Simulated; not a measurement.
# Tl4S4, r2SCAN: a self-consistent calculation at fixed positions

Program: an electronic-structure code (development build), plane waves with its own PAW datasets. The cell is a known structure type with other elements put in, at an estimated volume. It was generated, and needn't be a real material.

## Input

Lengths are in Å, energies in eV and positions fractional. Keys for the starting density, mixing and convergence are left out.

```yaml
crystal:
  lattice:
    - [-3.845676, 3.845676, 3.34267]
    - [3.845676, -3.845676, 3.34267]
    - [3.845676, 3.845676, -3.34267]
  atoms:
    - { symbol: Tl, position: [0.25, 0.25, 0.0] }
    - { symbol: Tl, position: [0.75, 0.75, 0.0] }
    - { symbol: Tl, position: [0.75, 0.25, 0.5] }
    - { symbol: Tl, position: [0.25, 0.75, 0.5] }
    - { symbol: S, position: [0.6784, 0.1784, 0.8568] }
    - { symbol: S, position: [0.1784, 0.3216, 0.5] }
    - { symbol: S, position: [0.3216, 0.8216, 0.1432] }
    - { symbol: S, position: [0.8216, 0.6784, 0.5] }
kpoints:
  mp_grid: { grid: [4, 4, 4], shift: [0.5, 0.5, 0.5] }
magnetization:
  spin_polarized: false
scf:
  occupations: { method: fermi_dirac }
  lower_state_search: "off"
hamiltonian:
  pseudopotentials: { kind: paw }
  xc: r2scan
basis:
  ecutwfc: 500
```

## Result

- Free energy: -49460.0641 eV per cell, -6182.5080 eV per atom (its zero depends on the PAW datasets)
- Energy extrapolated to zero smearing: -49460.0621 eV per cell
- Valence electrons: 76
- k-points at the start of the run: 11
- Spin: not polarised

Electrons near each atom are the smooth valence density's integral over a sphere (radii in Å: Tl 1.40, S 1.32). The spheres may overlap, only waves up to 11 Å⁻¹ are summed, and the values aren't ionic charges.

| Atom | Electrons |
|---|---|
| Tl 1 | 11.18 |
| Tl 2 | 11.18 |
| Tl 3 | 11.33 |
| Tl 4 | 11.33 |
| S 5 | 5.26 |
| S 6 | 5.26 |
| S 7 | 5.26 |
| S 8 | 5.26 |

Long-wave Fourier components of the smooth valence density, as its integral over the cell times exp(-iG·r), in electrons:

| h k l | d, Å | Re | Im |
|---|---|---|---|
| 0 0 1 | 5.439 | -3.46 | 0.00 |
| 1 -1 0 | 5.439 | -3.46 | 0.00 |
| 1 -1 -1 | 3.846 | 25.2 | 0.00 |
| 1 -1 1 | 3.846 | 25.2 | 0.00 |
| 1 1 -1 | 3.343 | -18.0 | 0.00 |
| 2 -1 0 | 3.059 | 7.72 | 0.00 |
| 2 -1 -1 | 3.059 | -7.72 | 0.00 |
| 0 1 1 | 3.059 | 7.72 | 0.00 |
| 0 1 -2 | 3.059 | -7.72 | 0.00 |
| 1 0 1 | 3.059 | -7.72 | 0.00 |
| 1 0 -2 | 3.059 | 7.72 | 0.00 |
| 1 -2 0 | 3.059 | -7.72 | 0.00 |
| 1 -2 1 | 3.059 | 7.72 | 0.00 |
| 0 2 -1 | 2.848 | -1.88 | 0.00 |

This state isn't known to be the ground state.
